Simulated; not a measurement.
# Ba4Sb4Ru2Be, PBE with spin-orbit coupling: a self-consistent calculation at fixed positions

Program: an electronic-structure code (development build), plane waves with its own PAW datasets. The cell is a crystal's, with a point defect. It was generated, and needn't be a real material.

## Input

Lengths are in Å, energies in eV and positions fractional. Keys for the starting density, mixing and convergence are left out.

```yaml
crystal:
  lattice:
    - [0.002682, -0.000442, 6.935406]
    - [7.115819, -3.527639, 3.47064]
    - [7.102694, 3.50709, -3.46522]
  atoms:
    - { symbol: Ba, position: [0.301106, 0.088586, 0.65677] }
    - { symbol: Ba, position: [0.724507, 0.937186, 0.349768] }
    - { symbol: Ba, position: [0.195839, 0.662906, 0.063588] }
    - { symbol: Ba, position: [0.82205, 0.330002, 0.938] }
    - { symbol: Sb, position: [0.280036, 0.849581, 0.386544] }
    - { symbol: Sb, position: [0.723238, 0.172992, 0.601179] }
    - { symbol: Sb, position: [0.211328, 0.383771, 0.834368] }
    - { symbol: Sb, position: [0.795162, 0.59272, 0.183276] }
    - { symbol: Ru, position: [0.211998, 0.514074, 0.479045] }
    - { symbol: Ru, position: [0.743791, 0.502965, 0.513225] }
    - { symbol: Be, position: [0.799898, 0.628908, 0.678785] }
kpoints:
  mp_grid: { grid: [4, 3, 3], shift: [0.0, 0.0, 0.0] }
magnetization:
  noncollinear: true
  spin_orbit: true
scf:
  occupations: { method: gaussian, width: 0.022 }
hamiltonian:
  pseudopotentials: { kind: paw_fr }
  xc: pbe
basis:
  ecutwfc: 420
```

## Result

- Free energy: -61621.2674 eV per cell, -5601.9334 eV per atom (its zero depends on the PAW datasets)
- Energy extrapolated to zero smearing: -61621.2659 eV per cell
- Valence electrons: 134
- k-points at the start of the run: 19
- Spin: spinor wavefunctions, with every site's spin moment under 0.01 μB

Electrons near each atom are the smooth valence density's integral over a sphere (radii in Å: Ba 1.40, Sb 1.40, Ru 1.40, Be 1.31). The spheres may overlap, only waves up to 11 Å⁻¹ are summed, and the values aren't ionic charges.

| Atom | Electrons |
|---|---|
| Ba 1 | 7.41 |
| Ba 2 | 7.42 |
| Ba 3 | 7.39 |
| Ba 4 | 7.44 |
| Sb 5 | 13.17 |
| Sb 6 | 13.16 |
| Sb 7 | 13.35 |
| Sb 8 | 13.20 |
| Ru 9 | 14.95 |
| Ru 10 | 15.15 |
| Be 11 | 2.48 |

Long-wave Fourier components of the smooth valence density, as its integral over the cell times exp(-iG·r), in electrons:

| h k l | d, Å | Re | Im |
|---|---|---|---|
| 0 1 1 | 7.109 | 32.5 | -2.16 |
| 0 1 0 | 6.312 | -30.6 | -1.13 |
| 0 0 1 | 6.298 | -32.2 | -0.60 |
| 1 1 0 | 6.235 | -5.31 | -2.25 |
| 1 0 -1 | 6.231 | 2.48 | -2.62 |
| 1 1 -1 | 4.939 | -0.70 | 2.50 |
| 1 0 0 | 4.938 | 6.95 | 1.55 |
| 1 2 0 | 4.061 | 24.4 | 1.70 |
| 1 -1 -1 | 4.059 | 22.6 | 0.23 |
| 1 1 1 | 4.053 | -17.4 | -1.56 |
| 1 0 -2 | 4.051 | -25.8 | -1.49 |
| 0 2 1 | 3.936 | -23.7 | -2.09 |
| 0 1 2 | 3.925 | -21.6 | 0.28 |
| 1 2 1 | 3.914 | -6.61 | 0.87 |

This state isn't known to be the ground state.
